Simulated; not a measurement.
# Ba4Cl8, r2SCAN: a self-consistent calculation at fixed positions

Program: an electronic-structure code (development build), plane waves with its own PAW datasets. The cell is a known structure type with other elements put in, at an estimated volume. It was generated, and needn't be a real material.

## Input

Lengths are in Å, energies in eV and positions fractional. Keys for the starting density, mixing and convergence are left out.

```yaml
crystal:
  lattice:
    - [7.888609, 0.0, 0.0]
    - [0.0, 4.727961, 0.0]
    - [0.0, 0.0, 9.462213]
  atoms:
    - { symbol: Ba, position: [0.2491, 0.25, 0.1179] }
    - { symbol: Ba, position: [0.2509, 0.75, 0.6179] }
    - { symbol: Ba, position: [0.7491, 0.25, 0.3821] }
    - { symbol: Ba, position: [0.7509, 0.75, 0.8821] }
    - { symbol: Cl, position: [0.1431, 0.25, 0.4299] }
    - { symbol: Cl, position: [0.3569, 0.75, 0.9299] }
    - { symbol: Cl, position: [0.6431, 0.25, 0.0701] }
    - { symbol: Cl, position: [0.8569, 0.75, 0.5701] }
    - { symbol: Cl, position: [0.0287, 0.25, 0.8293] }
    - { symbol: Cl, position: [0.4713, 0.75, 0.3293] }
    - { symbol: Cl, position: [0.5287, 0.25, 0.6707] }
    - { symbol: Cl, position: [0.9713, 0.75, 0.1707] }
kpoints:
  mp_grid: { grid: [3, 4, 2], shift: [0.0, 0.5, 0.0] }
magnetization:
  spin_polarized: false
scf:
  occupations: { method: fermi_dirac, width: 0.0223 }
  lower_state_search: "off"
hamiltonian:
  pseudopotentials: { kind: paw }
  xc: r2scan
basis:
  ecutwfc: 500
```

## Result

- Free energy: -32561.3478 eV per cell, -2713.4457 eV per atom (its zero depends on the PAW datasets)
- Energy extrapolated to zero smearing: -32561.3478 eV per cell
- Valence electrons: 96
- k-points at the start of the run: 8
- Spin: not polarised

Electrons near each atom are the smooth valence density's integral over a sphere (radii in Å: Ba 1.40, Cl 1.28). The spheres may overlap, only waves up to 11 Å⁻¹ are summed, and the values aren't ionic charges.

| Atom | Electrons |
|---|---|
| Ba 1 | 7.31 |
| Ba 2 | 7.31 |
| Ba 3 | 7.31 |
| Ba 4 | 7.31 |
| Cl 5 | 6.28 |
| Cl 6 | 6.28 |
| Cl 7 | 6.28 |
| Cl 8 | 6.28 |
| Cl 9 | 6.23 |
| Cl 10 | 6.23 |
| Cl 11 | 6.23 |
| Cl 12 | 6.23 |

Long-wave Fourier components of the smooth valence density, as its integral over the cell times exp(-iG·r), in electrons:

| h k l | d, Å | Re | Im |
|---|---|---|---|
| 1 0 1 | 6.059 | -2.13 | 0.00 |
| 1 0 -1 | 6.059 | -2.13 | 0.00 |
| 0 0 2 | 4.731 | 4.28 | 0.00 |
| 0 1 1 | 4.229 | -5.49 | 0.00 |
| 0 1 -1 | 4.229 | 5.49 | 0.00 |
| 1 0 2 | 4.057 | -5.90 | 0.00 |
| 1 0 -2 | 4.057 | 5.90 | 0.00 |
| 2 0 0 | 3.944 | -6.60 | 0.00 |
| 1 1 1 | 3.728 | -2.58 | 0.00 |
| 1 1 -1 | 3.728 | -2.58 | 0.00 |
| 1 -1 1 | 3.728 | 2.58 | 0.00 |
| 1 -1 -1 | 3.728 | 2.58 | 0.00 |
| 2 0 1 | 3.641 | -2.13 | 0.00 |
| 2 0 -1 | 3.641 | 2.13 | 0.00 |

This state isn't known to be the ground state.
